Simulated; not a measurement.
# Sn6Rh6Er6, PBE: a self-consistent calculation at fixed positions

Program: an electronic-structure code (development build), plane waves with its own PAW datasets. The cell is strained, with displaced atoms. It was generated, and needn't be a real material.

## Input

Lengths are in Å, energies in eV and positions fractional. Keys for the starting density, mixing and convergence are left out.

```yaml
crystal:
  lattice:
    - [7.57996, -0.014737, 0.012974]
    - [-3.802742, 6.571149, -0.002054]
    - [0.01282, 0.005058, 7.522413]
  atoms:
    - { symbol: Sn, position: [0.283297, 0.015054, 0.23222] }
    - { symbol: Sn, position: [0.239457, 0.995865, 0.810343] }
    - { symbol: Sn, position: [0.748113, 0.686179, 0.265926] }
    - { symbol: Sn, position: [0.724125, 0.741376, 0.76543] }
    - { symbol: Sn, position: [0.011215, 0.265244, 0.254699] }
    - { symbol: Sn, position: [0.998962, 0.289719, 0.754742] }
    - { symbol: Rh, position: [0.658741, 0.283082, 0.268853] }
    - { symbol: Rh, position: [0.700669, 0.344672, 0.787046] }
    - { symbol: Rh, position: [0.315686, 0.692969, 0.259223] }
    - { symbol: Rh, position: [0.327563, 0.690485, 0.793546] }
    - { symbol: Er, position: [0.587061, 0.996547, 0.987037] }
    - { symbol: Er, position: [0.595679, 0.012294, 0.507044] }
    - { symbol: Er, position: [0.423143, 0.400442, 0.976721] }
    - { symbol: Er, position: [0.411461, 0.391933, 0.475964] }
    - { symbol: Er, position: [0.984649, 0.627832, 0.001529] }
    - { symbol: Er, position: [0.019459, 0.613994, 0.493314] }
    - { symbol: Rh, position: [0.016084, 0.991059, 0.050887] }
    - { symbol: Rh, position: [0.042714, 0.020936, 0.517849] }
kpoints:
  mp_grid: { grid: [3, 3, 3], shift: [0.5, 0.5, 0.0] }
magnetization:
  spin_polarized: false
scf:
  occupations: { method: fermi_dirac }
  lower_state_search: "off"
hamiltonian:
  pseudopotentials: { kind: paw }
  xc: pbe
basis:
  ecutwfc: 420
```

## Result

- Free energy: -147088.3883 eV per cell, -8171.5771 eV per atom (its zero depends on the PAW datasets)
- Energy extrapolated to zero smearing: -147086.7299 eV per cell
- Valence electrons: 318
- k-points at the start of the run: 14
- Spin: not polarised

Electrons near each atom are the smooth valence density's integral over a sphere (radii in Å: Sn 1.40, Rh 1.40, Er 1.40). The spheres may overlap, only waves up to 11 Å⁻¹ are summed, and the values aren't ionic charges.

| Atom | Electrons |
|---|---|
| Sn 1 | 12.71 |
| Sn 2 | 12.57 |
| Sn 3 | 12.42 |
| Sn 4 | 12.35 |
| Sn 5 | 12.38 |
| Sn 6 | 12.37 |
| Rh 7 | 16.45 |
| Rh 8 | 16.41 |
| Rh 9 | 16.29 |
| Rh 10 | 16.33 |
| Er 11 | 20.22 |
| Er 12 | 20.09 |
| Er 13 | 20.13 |
| Er 14 | 20.08 |
| Er 15 | 20.30 |
| Er 16 | 20.12 |
| Rh 17 | 16.66 |
| Rh 18 | 16.25 |

Long-wave Fourier components of the smooth valence density, as its integral over the cell times exp(-iG·r), in electrons:

| h k l | d, Å | Re | Im |
|---|---|---|---|
| 0 0 1 | 7.522 | 10.5 | -3.47 |
| 1 -1 0 | 6.575 | -15.2 | -20.0 |
| 0 1 0 | 6.564 | 1.96 | 0.56 |
| 1 0 0 | 6.553 | -3.92 | -5.07 |
| 1 -1 1 | 4.956 | -6.75 | -9.40 |
| 1 0 1 | 4.950 | -8.05 | -1.35 |
| 0 1 1 | 4.949 | -0.29 | 4.80 |
| 1 -1 -1 | 4.945 | 8.25 | -6.41 |
| 0 1 -1 | 4.942 | 6.37 | 11.6 |
| 1 0 -1 | 4.932 | 2.00 | 2.17 |
| 1 -2 0 | 3.796 | -3.02 | 29.5 |
| 2 -1 0 | 3.790 | 12.3 | -32.1 |
| 1 1 0 | 3.783 | 11.1 | 21.7 |
| 0 0 2 | 3.761 | 18.2 | 27.9 |

This state isn't known to be the ground state.
